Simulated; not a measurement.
# F12Cd2Pt2, PBE: a self-consistent calculation at fixed positions

Program: an electronic-structure code (development build), plane waves with its own PAW datasets. The cell is a slab in vacuum. It was generated, and needn't be a real material.

## Input

Lengths are in Å, energies in eV and positions fractional. Keys for the starting density, mixing and convergence are left out.

```yaml
crystal:
  lattice:
    - [5.198635, 0.0, 0.0]
    - [2.358307, 4.504882, 0.0]
    - [0.0, 0.0, 24.73054955]
  atoms:
    - { symbol: F, position: [0.626833, 0.425691, 0.47744542] }
    - { symbol: F, position: [0.909208, 0.810595, 0.67518374] }
    - { symbol: F, position: [0.999275, 0.73075, 0.47914743] }
    - { symbol: F, position: [0.278146, 0.11481, 0.67648821] }
    - { symbol: F, position: [0.33994, 0.094358, 0.48096049] }
    - { symbol: F, position: [0.622106, 0.482905, 0.67452547] }
    - { symbol: F, position: [0.712769, 0.033057, 0.36537145] }
    - { symbol: F, position: [0.986855, 0.431477, 0.56188899] }
    - { symbol: F, position: [0.333032, 0.752926, 0.36561045] }
    - { symbol: F, position: [0.618516, 0.148529, 0.56138764] }
    - { symbol: F, position: [0.99582, 0.374714, 0.36418206] }
    - { symbol: F, position: [0.293113, 0.757962, 0.56334796] }
    - { symbol: Cd, position: [0.66313, 0.741537, 0.42097267] }
    - { symbol: Cd, position: [0.940332, 0.127361, 0.61727535] }
    - { symbol: Pt, position: [0.036468, 0.035203, 0.3235118] }
    - { symbol: Pt, position: [0.318744, 0.421772, 0.52084292] }
kpoints:
  mp_grid: { grid: [4, 4, 1], shift: [0.5, 0.0, 0.0] }
magnetization:
  spin_polarized: false
scf:
  occupations: { method: fermi_dirac }
hamiltonian:
  pseudopotentials: { kind: paw }
  xc: pbe
basis:
  ecutwfc: 420
efield:
  axis: 3
  dipole_correction: true
```

## Result

- Free energy: -51238.5054 eV per cell, -3202.4066 eV per atom (its zero depends on the PAW datasets)
- Energy extrapolated to zero smearing: -51238.1721 eV per cell
- Valence electrons: 160
- k-points at the start of the run: 8
- Spin: not polarised

Electrons near each atom are the smooth valence density's integral over a sphere (radii in Å: F 0.96, Cd 1.40, Pt 1.40). The spheres may overlap, only waves up to 11 Å⁻¹ are summed, and the values aren't ionic charges.

| Atom | Electrons |
|---|---|
| F 1 | 6.72 |
| F 2 | 6.43 |
| F 3 | 6.70 |
| F 4 | 6.42 |
| F 5 | 6.73 |
| F 6 | 6.41 |
| F 7 | 6.71 |
| F 8 | 6.69 |
| F 9 | 6.75 |
| F 10 | 6.79 |
| F 11 | 6.70 |
| F 12 | 6.68 |
| Cd 13 | 18.61 |
| Cd 14 | 18.58 |
| Pt 15 | 17.12 |
| Pt 16 | 17.72 |

Long-wave Fourier components of the smooth valence density, as its integral over the cell times exp(-iG·r), in electrons:

| h k l | d, Å | Re | Im |
|---|---|---|---|
| 0 0 1 | 24.730 | -121 | -1.42 |
| 0 0 2 | 12.365 | 38.5 | 1.01 |
| 0 0 3 | 8.243 | 20.9 | 1.69 |
| 0 0 4 | 6.183 | -23.2 | -5.83 |
| 0 0 5 | 4.946 | -7.59 | 9.59 |
| 1 0 0 | 4.606 | 14.5 | 4.48 |
| 1 0 1 | 4.528 | -2.35 | -2.39 |
| 1 0 -1 | 4.528 | -4.81 | -1.99 |
| 0 1 0 | 4.505 | 11.8 | -4.87 |
| 0 1 1 | 4.432 | 12.9 | -4.10 |
| 0 1 -1 | 4.432 | -14.0 | 9.35 |
| 1 1 0 | 4.397 | 13.2 | -8.42 |
| 1 1 1 | 4.330 | -11.3 | 4.82 |
| 1 1 -1 | 4.330 | 2.42 | -2.66 |

This state isn't known to be the ground state.
